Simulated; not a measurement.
# CaO2Rh, PBE0: a self-consistent calculation at fixed positions

Program: an electronic-structure code (development build), plane waves with its own PAW datasets. The cell is a known structure type with other elements put in, at an estimated volume. It was generated, and needn't be a real material.

## Input

Lengths are in Å, energies in eV and positions fractional. Keys for the starting density, mixing and convergence are left out.

```yaml
crystal:
  lattice:
    - [3.20809318, 0.0, 0.0]
    - [-1.60404659, 2.77829328, 0.0]
    - [0.0, -1.85219149, 5.36132014]
  atoms:
    - { symbol: Ca, position: [0.0, 0.0, 0.0] }
    - { symbol: O, position: [0.234, 0.468, 0.702] }
    - { symbol: O, position: [0.766, 0.532, 0.298] }
    - { symbol: Rh, position: [0.5, 0.0, 0.5], spin: 1.0 }
kpoints:
  mp_grid: { grid: [7, 7, 4], shift: [0, 0, 0] }
magnetization:
  spin_polarized: true
scf:
  occupations: { method: cold, width: 0.254 }
hamiltonian:
  pseudopotentials: { kind: paw }
  xc: pbe0
basis:
  ecutwfc: 420
```

## Result

- Free energy: -9357.3566 eV per cell, -2339.3392 eV per atom (its zero depends on the PAW datasets)
- Energy extrapolated to zero smearing: -9357.3566 eV per cell
- Valence electrons: 39
- k-points at the start of the run: 60
- Spin: collinear
- Total spin moment of the cell: about 1.0 μB

Electrons near each atom are the smooth valence density's integral over a sphere (radii in Å: Ca 1.40, O 0.95, Rh 1.40). The spheres may overlap, only waves up to 11 Å⁻¹ are summed, and the values aren't ionic charges. The spin moments are the program's own, from other spheres that don't overlap.

| Atom | Electrons | Spin moment, μB |
|---|---|---|
| Ca 1 | 8.59 | 0.01 |
| O 2 | 5.71 | 0.09 |
| O 3 | 5.71 | 0.09 |
| Rh 4 | 16.34 | 0.69 |

Long-wave Fourier components of the smooth valence density, as its integral over the cell times exp(-iG·r), in electrons:

| h k l | d, Å | Re | Im |
|---|---|---|---|
| 0 0 1 | 5.361 | -9.84 | 0.00 |
| 0 1 -1 | 2.738 | -3.88 | 0.00 |
| 1 0 0 | 2.738 | -3.82 | 0.00 |
| 1 -1 0 | 2.738 | -3.82 | 0.00 |
| 0 0 2 | 2.681 | 7.73 | 0.00 |
| 0 1 0 | 2.626 | 6.45 | 0.00 |
| 1 0 -1 | 2.626 | 6.48 | 0.00 |
| 1 -1 1 | 2.626 | 6.48 | 0.00 |
| 0 1 -2 | 2.286 | 19.1 | 0.00 |
| 1 0 1 | 2.286 | 18.9 | 0.00 |
| 1 -1 -1 | 2.286 | 18.9 | 0.00 |
| 1 0 -2 | 2.103 | -0.42 | 0.00 |
| 1 -1 2 | 2.103 | -0.42 | 0.00 |
| 0 1 1 | 2.103 | -0.34 | 0.00 |

This state isn't known to be the ground state.
